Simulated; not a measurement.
# Tb4Si2O6, PBE: a self-consistent calculation at fixed positions

Program: an electronic-structure code (development build), plane waves with its own PAW datasets. The cell is a known structure type with other elements put in, then strained and with its atoms displaced. It was generated, and needn't be a real material.

## Input

Lengths are in Å, energies in eV and positions fractional. Keys for the starting density, mixing and convergence are left out.

```yaml
crystal:
  lattice:
    - [0.023355, 6.105913, -0.002409]
    - [5.285107, -3.032657, -0.034701]
    - [0.035539, 0.002073, -5.338257]
  atoms:
    - { symbol: Tb, position: [0.549278, 0.33906, 0.013897] }
    - { symbol: Tb, position: [0.488126, 0.667768, 0.51592] }
    - { symbol: Tb, position: [0.198412, 0.663884, 0.01478] }
    - { symbol: Tb, position: [0.826511, 0.328812, 0.488907] }
    - { symbol: Si, position: [0.164186, 0.005122, 0.534372] }
    - { symbol: Si, position: [0.829409, 0.986004, 0.988005] }
    - { symbol: O, position: [0.436955, 0.249051, 0.565819] }
    - { symbol: O, position: [0.552214, 0.720672, 0.082884] }
    - { symbol: O, position: [0.177887, 0.700702, 0.579959] }
    - { symbol: O, position: [0.826006, 0.274961, 0.085964] }
    - { symbol: O, position: [0.129338, 0.010954, 0.163895] }
    - { symbol: O, position: [0.867033, 0.98282, 0.673417] }
kpoints:
  mp_grid: { grid: [4, 4, 4], shift: [0.5, 0.5, 0.5] }
magnetization:
  spin_polarized: false
scf:
  occupations: { method: fermi_dirac }
  lower_state_search: "off"
hamiltonian:
  pseudopotentials: { kind: paw }
  xc: pbe
basis:
  ecutwfc: 420
```

## Result

- Free energy: -44438.3290 eV per cell, -3703.1941 eV per atom (its zero depends on the PAW datasets)
- Energy extrapolated to zero smearing: -44436.9440 eV per cell
- Valence electrons: 120
- k-points at the start of the run: 32
- Spin: not polarised

Electrons near each atom are the smooth valence density's integral over a sphere (radii in Å: Tb 1.40, Si 1.40, O 0.95). The spheres may overlap, only waves up to 11 Å⁻¹ are summed, and the values aren't ionic charges.

| Atom | Electrons |
|---|---|
| Tb 1 | 17.35 |
| Tb 2 | 17.30 |
| Tb 3 | 17.25 |
| Tb 4 | 17.24 |
| Si 5 | 4.84 |
| Si 6 | 4.95 |
| O 7 | 5.86 |
| O 8 | 5.85 |
| O 9 | 5.78 |
| O 10 | 5.86 |
| O 11 | 5.63 |
| O 12 | 5.83 |

Long-wave Fourier components of the smooth valence density, as its integral over the cell times exp(-iG·r), in electrons:

| h k l | d, Å | Re | Im |
|---|---|---|---|
| 0 0 1 | 5.338 | -0.03 | -2.16 |
| 1 0 0 | 5.308 | -13.9 | 2.33 |
| 0 1 0 | 5.296 | -19.5 | 0.07 |
| 1 -1 0 | 5.272 | -15.6 | 2.61 |
| 0 1 1 | 3.785 | -3.98 | 2.33 |
| 1 0 1 | 3.778 | -1.02 | -10.2 |
| 1 -1 -1 | 3.763 | 1.33 | -15.4 |
| 1 0 -1 | 3.750 | -1.02 | -9.19 |
| 1 -1 1 | 3.740 | -3.79 | -10.5 |
| 0 1 -1 | 3.735 | 2.24 | -1.33 |
| 1 1 0 | 3.067 | 41.0 | -2.68 |
| 2 -1 0 | 3.053 | -23.1 | 2.59 |
| 1 -2 0 | 3.046 | 44.9 | -4.35 |
| 1 1 1 | 2.673 | -5.68 | 17.1 |

This state isn't known to be the ground state.
